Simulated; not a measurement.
# As2Pt2La2, r2SCAN: a self-consistent calculation at fixed positions

Program: an electronic-structure code (development build), plane waves with its own PAW datasets. The cell is a known structure type with other elements put in, at an estimated volume, with no exact symmetry. It was generated, and needn't be a real material.

## Input

Lengths are in Å, energies in eV and positions fractional. Keys for the starting density, mixing and convergence are left out.

```yaml
crystal:
  lattice:
    - [0.01149212, 4.18664368, -0.08768028]
    - [4.19015323, 0.01149212, -0.11524173]
    - [2.30656315, 2.2556017, -7.27795161]
  atoms:
    - { symbol: As, position: [0.011969, 0.990736, 0.005098] }
    - { symbol: As, position: [0.793106, 0.248561, 0.504434] }
    - { symbol: Pt, position: [0.150108, 0.183939, 0.674997] }
    - { symbol: Pt, position: [0.94274, 0.43248, 0.153954] }
    - { symbol: La, position: [0.575862, 0.570078, 0.833152] }
    - { symbol: La, position: [0.300603, 0.840088, 0.344843] }
kpoints:
  mp_grid: { grid: [5, 5, 3], shift: [0.0, 0.0, 0.5] }
magnetization:
  spin_polarized: false
scf:
  occupations: { method: gaussian, width: 0.0201 }
  lower_state_search: "off"
hamiltonian:
  pseudopotentials: { kind: paw }
  xc: r2scan
basis:
  ecutwfc: 500
```

## Result

- Free energy: -47339.5978 eV per cell, -7889.9330 eV per atom (its zero depends on the PAW datasets)
- Energy extrapolated to zero smearing: -47339.5974 eV per cell
- Valence electrons: 88
- k-points at the start of the run: 38
- Spin: not polarised

Electrons near each atom are the smooth valence density's integral over a sphere (radii in Å: As 1.40, Pt 1.40, La 1.40). The spheres may overlap, only waves up to 11 Å⁻¹ are summed, and the values aren't ionic charges.

| Atom | Electrons |
|---|---|
| As 1 | 14.79 |
| As 2 | 14.65 |
| Pt 3 | 17.41 |
| Pt 4 | 17.40 |
| La 5 | 8.27 |
| La 6 | 8.25 |

Long-wave Fourier components of the smooth valence density, as the integral over the cell of the density times exp(-iG·r), in electrons:

| h k l | d, Å | Re | Im |
|---|---|---|---|
| 0 0 1 | 7.163 | 1.31 | 1.41 |
| 0 1 1 | 4.079 | 6.52 | 20.7 |
| 1 0 1 | 4.063 | 16.8 | -6.84 |
| 1 0 0 | 3.971 | 28.3 | 1.44 |
| 0 1 0 | 3.958 | 2.87 | -21.4 |
| 0 0 2 | 3.582 | 6.00 | -14.0 |
| 0 1 2 | 3.239 | -6.06 | -0.17 |
| 1 0 2 | 3.215 | 6.83 | -7.23 |
| 1 0 -1 | 3.083 | 3.24 | 3.99 |
| 0 1 -1 | 3.064 | -7.78 | 4.81 |
| 1 1 1 | 2.964 | 0.52 | 3.88 |
| 1 -1 0 | 2.953 | 0.18 | 3.34 |
| 1 1 2 | 2.809 | 13.5 | 21.3 |
| 1 -1 -1 | 2.740 | 13.9 | -26.0 |

This state isn't known to be the ground state.
